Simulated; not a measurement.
# Tb2O4, PBE +U: a self-consistent calculation at fixed positions

Program: an electronic-structure code (development build), plane waves with its own PAW datasets. The cell is a known structure type with other elements put in, at an estimated volume. It was generated, and needn't be a real material.

## Input

Lengths are in Å, energies in eV and positions fractional. Keys for the starting density, mixing and convergence are left out.

```yaml
crystal:
  lattice:
    - [2.57383987, 2.57383987, 0.0]
    - [-2.57383987, 2.57383987, 0.0]
    - [0.0, 0.0, 5.14767974]
  atoms:
    - { symbol: Tb, position: [0.0, 0.0, 0.0], spin: 7.0 }
    - { symbol: Tb, position: [0.5, 0.5, 0.5], spin: -7.0 }
    - { symbol: O, position: [0.5, 0.0, 0.25] }
    - { symbol: O, position: [0.0, 0.5, 0.75] }
    - { symbol: O, position: [0.5, 0.0, 0.75] }
    - { symbol: O, position: [0.0, 0.5, 0.25] }
kpoints:
  mp_grid: { grid: [5, 5, 4], shift: [0.5, 0.5, 0.0] }
magnetization:
  spin_polarized: true
scf:
  occupations: { method: fermi_dirac, width: 0.0212 }
hamiltonian:
  pseudopotentials: { kind: paw }
  xc: pbe
  hubbard:
    projectors: all-electron-ortho-atomic
    sites: [{ species: Tb, l: f, u_eff: 3.14 }]
basis:
  ecutwfc: 420
```

## Result

- Free energy: -22163.1238 eV per cell, -3693.8540 eV per atom (its zero depends on the PAW datasets)
- Energy extrapolated to zero smearing: -22163.1238 eV per cell
- Valence electrons: 62
- k-points at the start of the run: 18
- Spin: collinear
- Total spin moment of the cell: about 0.0 μB

Electrons near each atom are the smooth valence density's integral over a sphere (radii in Å: Tb 1.40, O 0.95). The spheres may overlap, only waves up to 11 Å⁻¹ are summed, and the values aren't ionic charges. The spin moments are the program's own, from other spheres that don't overlap.

| Atom | Electrons | Spin moment, μB |
|---|---|---|
| Tb 1 | 17.02 | 6.37 |
| Tb 2 | 17.02 | -6.37 |
| O 3 | 5.77 | 0.00 |
| O 4 | 5.77 | 0.00 |
| O 5 | 5.77 | 0.00 |
| O 6 | 5.77 | 0.00 |

Long-wave Fourier components of the smooth valence density, as its integral over the cell times exp(-iG·r), in electrons:

| h k l | d, Å | Re | Im |
|---|---|---|---|
| 1 0 1 | 2.972 | 22.7 | 0.00 |
| 1 0 -1 | 2.972 | 22.7 | 0.00 |
| 0 1 1 | 2.972 | 22.7 | 0.00 |
| 0 1 -1 | 2.972 | 22.7 | 0.00 |
| 0 0 2 | 2.574 | 3.67 | 0.00 |
| 1 1 0 | 2.574 | 3.68 | 0.00 |
| 1 -1 0 | 2.574 | 3.68 | 0.00 |
| 2 0 0 | 1.820 | 23.5 | 0.00 |
| 0 2 0 | 1.820 | 23.5 | 0.00 |
| 1 1 2 | 1.820 | 23.5 | 0.00 |
| 1 1 -2 | 1.820 | 23.5 | 0.00 |
| 1 -1 2 | 1.820 | 23.5 | 0.00 |
| 1 -1 -2 | 1.820 | 23.5 | 0.00 |
| 0 1 3 | 1.552 | 9.61 | 0.00 |

This state isn't known to be the ground state. An open f shell has many self-consistent states, and a run often ends in a higher one.
